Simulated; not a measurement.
# O3Cs, PBE: a self-consistent calculation at fixed positions

Program: an electronic-structure code (development build), plane waves with its own PAW datasets. The cell is a crystal's, with a point defect. It was generated, and needn't be a real material.

## Input

Lengths are in Å, energies in eV and positions fractional. Keys for the starting density, mixing and convergence are left out.

```yaml
crystal:
  lattice:
    - [4.226885, 0.022785, 0.005328]
    - [0.022785, 4.24471, 0.015416]
    - [0.005328, 0.015416, 4.245861]
  atoms:
    - { symbol: O, position: [0.459105, 0.463419, 0.004273] }
    - { symbol: O, position: [0.013401, 0.496993, 0.487291] }
    - { symbol: O, position: [0.477379, 0.949054, 0.516219] }
    - { symbol: Cs, position: [0.999443, 0.010123, 0.049029] }
kpoints:
  mp_grid: { grid: [4, 4, 4], shift: [0.0, 0.5, 0.0] }
magnetization:
  spin_polarized: false
scf:
  occupations: { method: fermi_dirac }
  lower_state_search: "off"
hamiltonian:
  pseudopotentials: { kind: paw }
  xc: pbe
basis:
  ecutwfc: 420
```

## Result

- Free energy: -7360.0758 eV per cell, -1840.0190 eV per atom (its zero depends on the PAW datasets)
- Energy extrapolated to zero smearing: -7359.8925 eV per cell
- Valence electrons: 27
- k-points at the start of the run: 32
- Spin: not polarised

Electrons near each atom are the smooth valence density's integral over a sphere (radii in Å: O 0.95, Cs 1.40). The spheres may overlap, only waves up to 11 Å⁻¹ are summed, and the values aren't ionic charges.

| Atom | Electrons |
|---|---|
| O 1 | 5.14 |
| O 2 | 5.14 |
| O 3 | 5.14 |
| Cs 4 | 6.67 |

Long-wave Fourier components of the smooth valence density, as its integral over the cell times exp(-iG·r), in electrons:

| h k l | d, Å | Re | Im |
|---|---|---|---|
| 0 0 1 | 4.246 | -0.29 | -1.53 |
| 0 1 0 | 4.244 | -0.23 | 0.04 |
| 1 0 0 | 4.227 | 0.08 | -2.43 |
| 0 1 1 | 3.013 | -1.32 | -2.46 |
| 1 1 0 | 3.011 | -1.34 | 0.20 |
| 1 0 1 | 2.999 | -1.33 | -1.67 |
| 1 0 -1 | 2.992 | -1.36 | 1.44 |
| 0 1 -1 | 2.991 | -0.90 | -2.39 |
| 1 -1 0 | 2.979 | -1.24 | 1.51 |
| 1 1 1 | 2.464 | 11.9 | 2.33 |
| 1 1 -1 | 2.448 | 11.5 | 3.62 |
| 1 -1 -1 | 2.442 | 12.3 | -0.10 |
| 1 -1 1 | 2.435 | 12.3 | -1.46 |
| 0 0 2 | 2.123 | 9.86 | -0.81 |

This state isn't known to be the ground state.
